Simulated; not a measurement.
# Er2S2F2, HSE06: a self-consistent calculation at fixed positions

Program: an electronic-structure code (development build), plane waves with its own PAW datasets. The cell is a known structure type with other elements put in, at an estimated volume. It was generated, and needn't be a real material.

## Input

Lengths are in Å, energies in eV and positions fractional. Keys for the starting density, mixing and convergence are left out.

```yaml
crystal:
  lattice:
    - [3.918461, 0.0, 0.0]
    - [0.0, 3.918461, 0.0]
    - [0.0, 0.0, 6.787006]
  atoms:
    - { symbol: Er, position: [0.25, 0.25, 0.23005], spin: 3.0 }
    - { symbol: Er, position: [0.75, 0.75, 0.76995], spin: -3.0 }
    - { symbol: S, position: [0.25, 0.25, 0.6504] }
    - { symbol: S, position: [0.75, 0.75, 0.3496] }
    - { symbol: F, position: [0.75, 0.25, 0.0] }
    - { symbol: F, position: [0.25, 0.75, 0.0] }
kpoints:
  mp_grid: { grid: [5, 5, 3], shift: [0, 0, 0] }
magnetization:
  spin_polarized: true
scf:
  occupations: { method: fermi_dirac }
hamiltonian:
  pseudopotentials: { kind: paw }
  xc: hse06
basis:
  ecutwfc: 420
```

## Result

- Free energy: -27608.7528 eV per cell, -4601.4588 eV per atom (its zero depends on the PAW datasets)
- Energy extrapolated to zero smearing: -27608.7528 eV per cell
- Valence electrons: 70
- k-points at the start of the run: 12
- Spin: collinear
- Total spin moment of the cell: about 0.0 μB

Electrons near each atom are the smooth valence density's integral over a sphere (radii in Å: Er 1.40, S 1.32, F 0.96). The spheres may overlap, only waves up to 11 Å⁻¹ are summed, and the values aren't ionic charges. The spin moments are the program's own, from other spheres that don't overlap.

| Atom | Electrons | Spin moment, μB |
|---|---|---|
| Er 1 | 19.56 | 2.99 |
| Er 2 | 19.56 | -2.99 |
| S 3 | 5.42 | 0.01 |
| S 4 | 5.42 | -0.01 |
| F 5 | 6.75 | 0.00 |
| F 6 | 6.75 | 0.00 |

Long-wave Fourier components of the smooth valence density, as its integral over the cell times exp(-iG·r), in electrons:

| h k l | d, Å | Re | Im |
|---|---|---|---|
| 0 0 1 | 6.787 | 12.1 | 0.00 |
| 0 0 2 | 3.393 | -20.3 | 0.00 |
| 0 1 1 | 3.393 | -25.2 | -0.01 |
| 0 1 -1 | 3.393 | 25.2 | 0.01 |
| 1 0 1 | 3.393 | -25.2 | -0.01 |
| 1 0 -1 | 3.393 | 25.2 | 0.01 |
| 1 1 0 | 2.771 | -21.2 | -0.02 |
| 1 -1 0 | 2.771 | 21.2 | 0.00 |
| 0 1 2 | 2.565 | -9.99 | 0.00 |
| 0 1 -2 | 2.565 | 9.98 | 0.00 |
| 1 0 2 | 2.565 | -9.98 | 0.00 |
| 1 0 -2 | 2.565 | 9.99 | 0.00 |
| 1 1 1 | 2.565 | 9.11 | 0.00 |
| 1 1 -1 | 2.565 | 9.11 | 0.00 |

This state isn't known to be the ground state. A hybrid can settle in a wrong state on a partly filled d or f shell, so these values are doubtful.
